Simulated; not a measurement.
# NbCrF6, PBE +U: a self-consistent calculation at fixed positions

Program: an electronic-structure code (development build), plane waves with its own PAW datasets. The cell is strained, with displaced atoms. It was generated, and needn't be a real material.

## Input

Lengths are in Å, energies in eV and positions fractional. Keys for the starting density, mixing and convergence are left out.

```yaml
crystal:
  lattice:
    - [0.012053, 5.588031, -0.044805]
    - [5.536862, 0.012053, 0.032545]
    - [2.749629, 2.834222, -4.296526]
  atoms:
    - { symbol: Nb, position: [0.001927, 0.000671, 0.002145], spin: 1.0 }
    - { symbol: Cr, position: [0.502858, 0.500069, 0.01203], spin: -3.0 }
    - { symbol: F, position: [0.240262, 0.250628, 0.994257], spin: 0.0 }
    - { symbol: F, position: [0.248248, 0.755453, 0.000164], spin: 0.0 }
    - { symbol: F, position: [0.758039, 0.755862, 0.001788], spin: 0.0 }
    - { symbol: F, position: [0.758035, 0.246801, 0.003881], spin: 0.0 }
    - { symbol: F, position: [0.21276, 0.217802, 0.566358], spin: 0.0 }
    - { symbol: F, position: [0.779834, 0.779326, 0.427051], spin: 0.0 }
kpoints:
  mp_grid: { grid: [4, 4, 4], shift: [0.5, 0.0, 0.5] }
magnetization:
  spin_polarized: true
scf:
  occupations: { method: fermi_dirac, width: 0.0335 }
hamiltonian:
  pseudopotentials: { kind: paw }
  xc: pbe
  hubbard:
    projectors: all-electron-ortho-atomic
    sites:
      - { species: Cr, l: d, u_eff: 5.33 }
      - { species: Nb, l: d, u_eff: 1.04 }
basis:
  ecutwfc: 420
```

## Result

- Free energy: -12782.2048 eV per cell, -1597.7756 eV per atom (its zero depends on the PAW datasets)
- Energy extrapolated to zero smearing: -12782.2048 eV per cell
- Valence electrons: 69
- k-points at the start of the run: 32
- Spin: collinear
- Total spin moment of the cell: about -3.0 μB

Electrons near each atom are the smooth valence density's integral over a sphere (radii in Å: Nb 1.40, Cr 1.40, F 0.96). The spheres may overlap, only waves up to 11 Å⁻¹ are summed, and the values aren't ionic charges. The spin moments are the program's own, from other spheres that don't overlap.

| Atom | Electrons | Spin moment, μB |
|---|---|---|
| Nb 1 | 12.66 | 0.40 |
| Cr 2 | 13.15 | -3.10 |
| F 3 | 6.80 | 0.04 |
| F 4 | 6.80 | 0.03 |
| F 5 | 6.81 | 0.03 |
| F 6 | 6.81 | 0.03 |
| F 7 | 6.78 | -0.02 |
| F 8 | 6.79 | -0.02 |

Long-wave Fourier components of the smooth valence density, as its integral over the cell times exp(-iG·r), in electrons:

| h k l | d, Å | Re | Im |
|---|---|---|---|
| 1 0 1 | 4.717 | 2.48 | 0.96 |
| 0 1 0 | 4.677 | 0.99 | -0.02 |
| 1 0 0 | 4.648 | 1.75 | 0.14 |
| 0 1 1 | 4.627 | 1.79 | 0.79 |
| 0 0 1 | 4.290 | 33.6 | -1.18 |
| 1 1 1 | 3.942 | 31.2 | -1.05 |
| 1 -1 0 | 3.924 | 31.2 | 0.40 |
| 1 -1 1 | 2.924 | 5.74 | -0.65 |
| 1 1 2 | 2.907 | 5.89 | -3.21 |
| 1 1 0 | 2.898 | 5.67 | -0.73 |
| 1 -1 -1 | 2.868 | 5.77 | 0.76 |
| 2 0 1 | 2.794 | 4.57 | -0.23 |
| 0 2 1 | 2.768 | 4.45 | 0.16 |
| 1 0 2 | 2.562 | -7.15 | 0.78 |

This state isn't known to be the ground state.
